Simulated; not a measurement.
# Eu2S2, r2SCAN +U: a self-consistent calculation at fixed positions

Program: an electronic-structure code (development build), plane waves with its own PAW datasets. The cell is strained, with displaced atoms. It was generated, and needn't be a real material.

## Input

Lengths are in Å, energies in eV and positions fractional. Keys for the starting density, mixing and convergence are left out.

```yaml
crystal:
  lattice:
    - [-2.993991, 5.849802, 3.028495]
    - [3.047424, 0.03399, 3.013948]
    - [3.106012, 2.99321, -0.024597]
  atoms:
    - { symbol: Eu, position: [0.001986, 0.987946, 0.018475], spin: -0.55 }
    - { symbol: Eu, position: [0.491213, 0.473929, 0.034441], spin: 0.55 }
    - { symbol: S, position: [0.259264, 0.772072, 0.495123], spin: 0.6 }
    - { symbol: S, position: [0.749781, 0.237772, 0.517836], spin: 0.6 }
kpoints:
  mp_grid: { grid: [3, 5, 5], shift: [0.0, 0.0, 0.5] }
magnetization:
  spin_polarized: true
scf:
  occupations: { method: fermi_dirac }
  lower_state_search: "off"
hamiltonian:
  pseudopotentials: { kind: paw }
  xc: r2scan
  hubbard:
    projectors: all-electron-ortho-atomic
    sites: [{ species: Eu, l: f, u_eff: 6.66 }]
basis:
  ecutwfc: 500
```

## Result

- Free energy: -19381.2401 eV per cell, -4845.3100 eV per atom (its zero depends on the PAW datasets)
- Valence electrons: 46
- Spin: collinear
- Total spin moment of the cell: about 0.0 μB

Electrons near each atom are the smooth valence density's integral over a sphere (radii in Å: Eu 1.40, S 1.32). The spheres may overlap, only waves up to 11 Å⁻¹ are summed, and the values aren't ionic charges. The spin moments are the program's own, from other spheres that don't overlap.

| Atom | Electrons | Spin moment, μB |
|---|---|---|
| Eu 1 | 14.83 | -6.91 |
| Eu 2 | 14.85 | 6.89 |
| S 3 | 5.40 | 0.00 |
| S 4 | 5.37 | 0.00 |

Long-wave Fourier components of the smooth valence density, as the integral over the cell of the density times exp(-iG·r), in electrons:

| h k l | d, Å | Re | Im |
|---|---|---|---|
| 1 0 0 | 6.903 | -0.31 | -0.98 |
| 0 1 1 | 3.694 | -0.27 | 0.16 |
| 0 1 0 | 3.635 | 0.90 | -1.01 |
| 1 0 1 | 3.614 | -0.26 | 0.39 |
| 0 0 1 | 3.531 | 15.0 | -3.41 |
| 1 1 1 | 3.494 | 15.3 | 0.13 |
| 2 0 0 | 3.451 | 15.2 | 1.32 |
| 1 -1 0 | 3.441 | 15.1 | -2.17 |
| 1 -1 -1 | 3.062 | 25.6 | 1.60 |
| 1 1 0 | 3.030 | 25.1 | 2.43 |
| 2 0 1 | 2.950 | 24.5 | -2.89 |
| 1 0 -1 | 2.820 | 0.77 | -1.53 |
| 2 1 1 | 2.747 | 0.42 | -1.17 |
| 2 -1 0 | 2.720 | -0.25 | -0.42 |

This state isn't known to be the ground state.
